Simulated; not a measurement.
# Al4Rb2La4, PBE0: a self-consistent calculation at fixed positions

Program: an electronic-structure code (development build), plane waves with its own PAW datasets. The cell is a known structure type with other elements put in, at an estimated volume. It was generated, and needn't be a real material.

## Input

Lengths are in Å, energies in eV and positions fractional. Keys for the starting density, mixing and convergence are left out.

```yaml
crystal:
  lattice:
    - [4.340396, 0.0, 0.0]
    - [-2.170198, 3.758894, 0.0]
    - [0.0, 0.0, 17.478539]
  atoms:
    - { symbol: Al, position: [0.6667, 0.3333, 0.006] }
    - { symbol: Al, position: [0.3334, 0.6667, 0.506] }
    - { symbol: Al, position: [0.6667, 0.3333, 0.494] }
    - { symbol: Al, position: [0.3333, 0.6666, 0.994] }
    - { symbol: Rb, position: [0.3333, 0.6667, 0.25] }
    - { symbol: Rb, position: [0.6666, 0.3333, 0.75] }
    - { symbol: La, position: [0.0, 0.0, 0.11982] }
    - { symbol: La, position: [0.0, 0.0, 0.61982] }
    - { symbol: La, position: [0.0, 0.0, 0.38018] }
    - { symbol: La, position: [0.0, 0.0, 0.88018] }
kpoints:
  mp_grid: { grid: [3, 3, 1], shift: [0, 0, 0] }
magnetization:
  spin_polarized: false
scf:
  occupations: { method: fermi_dirac, width: 0.0171 }
hamiltonian:
  pseudopotentials: { kind: paw }
  xc: pbe0
basis:
  ecutwfc: 420
```

## Result

The hybrid ran on the mesh above. Its free energy and density were then corrected to a 5×5×1 mesh, by adding the change that a PBE run showed between the two meshes.

- Free energy: -33703.9964 eV per cell, -3370.3996 eV per atom (its zero depends on the PAW datasets)
- Valence electrons: 74
- k-points at the start of the run: 5
- Spin: not polarised

Electrons near each atom are the smooth valence density's integral over a sphere (radii in Å: Al 1.40, Rb 1.40, La 1.40). The spheres may overlap, only waves up to 11 Å⁻¹ are summed, and the values aren't ionic charges.

| Atom | Electrons |
|---|---|
| Al 1 | 2.27 |
| Al 2 | 2.27 |
| Al 3 | 2.27 |
| Al 4 | 2.27 |
| Rb 5 | 7.57 |
| Rb 6 | 7.57 |
| La 7 | 8.22 |
| La 8 | 8.22 |
| La 9 | 8.22 |
| La 10 | 8.22 |

Long-wave Fourier components of the smooth valence density, as its integral over the cell times exp(-iG·r), in electrons:

| h k l | d, Å | Re | Im |
|---|---|---|---|
| 0 0 2 | 8.739 | -3.16 | 0.00 |
| 0 0 4 | 4.370 | -8.35 | 0.00 |
| 0 1 0 | 3.759 | 14.3 | 0.00 |
| 1 0 0 | 3.759 | 14.3 | 0.00 |
| 1 -1 0 | 3.759 | 14.3 | 0.00 |
| 0 1 1 | 3.675 | 8.47 | 0.00 |
| 0 1 -1 | 3.675 | -8.47 | 0.00 |
| 1 0 1 | 3.675 | -8.46 | 0.00 |
| 1 0 -1 | 3.675 | 8.47 | 0.00 |
| 1 -1 1 | 3.675 | 8.47 | 0.00 |
| 1 -1 -1 | 3.675 | -8.47 | 0.00 |
| 0 1 2 | 3.453 | 4.41 | 0.00 |
| 0 1 -2 | 3.453 | 4.41 | 0.00 |
| 1 0 2 | 3.453 | 4.42 | 0.00 |

This state isn't known to be the ground state.
